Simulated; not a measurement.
# GeCdAg, PBE with spin-orbit coupling: a self-consistent calculation at fixed positions

Program: an electronic-structure code (development build), plane waves with its own PAW datasets. The cell is a known structure type with other elements put in, at an estimated volume, with no exact symmetry. It was generated, and needn't be a real material.

## Input

Lengths are in Å, energies in eV and positions fractional. Keys for the starting density, mixing and convergence are left out.

```yaml
crystal:
  lattice:
    - [0.01632933, 2.90007833, 2.89374806]
    - [2.91725377, -0.00354263, 2.91362002]
    - [2.90656781, 2.90926333, 0.00714433]
  atoms:
    - { symbol: Ge, position: [0.006489, 0.964316, 0.009574] }
    - { symbol: Cd, position: [0.484854, 0.493323, 0.508014] }
    - { symbol: Ag, position: [0.258456, 0.254889, 0.252288] }
kpoints:
  mp_grid: { grid: [5, 5, 5], shift: [0.5, 0.0, 0.5] }
magnetization:
  noncollinear: true
  spin_orbit: true
scf:
  occupations: { method: fermi_dirac }
hamiltonian:
  pseudopotentials: { kind: paw_fr }
  xc: pbe
basis:
  ecutwfc: 420
```

## Result

- Free energy: -20142.9154 eV per cell, -6714.3051 eV per atom (its zero depends on the PAW datasets)
- Energy extrapolated to zero smearing: -20142.8987 eV per cell
- Valence electrons: 53
- k-points at the start of the run: 63
- Spin: spinor wavefunctions, with every site's spin moment under 0.01 μB

Electrons near each atom are the smooth valence density's integral over a sphere (radii in Å: Ge 1.40, Cd 1.40, Ag 1.40). The spheres may overlap, only waves up to 11 Å⁻¹ are summed, and the values aren't ionic charges.

| Atom | Electrons |
|---|---|
| Ge 1 | 13.19 |
| Cd 2 | 19.14 |
| Ag 3 | 18.75 |

Long-wave Fourier components of the smooth valence density, as its integral over the cell times exp(-iG·r), in electrons:

| h k l | d, Å | Re | Im |
|---|---|---|---|
| 0 1 0 | 3.366 | -4.82 | -11.9 |
| 1 1 1 | 3.360 | -2.82 | 13.5 |
| 0 0 1 | 3.349 | -4.33 | -13.4 |
| 1 0 0 | 3.335 | -4.78 | -15.3 |
| 1 0 1 | 2.906 | 10.3 | 0.47 |
| 0 1 1 | 2.904 | 10.2 | 2.00 |
| 1 1 0 | 2.900 | 10.1 | 4.56 |
| 1 2 1 | 2.062 | 25.0 | 2.65 |
| 0 1 -1 | 2.057 | 25.2 | 2.81 |
| 1 1 2 | 2.056 | 25.5 | -0.15 |
| 1 -1 0 | 2.052 | 25.2 | -1.62 |
| 2 1 1 | 2.048 | 25.2 | 1.04 |
| 1 0 -1 | 2.042 | 25.3 | 1.18 |
| 1 2 2 | 1.756 | -2.41 | -5.44 |

This state isn't known to be the ground state.
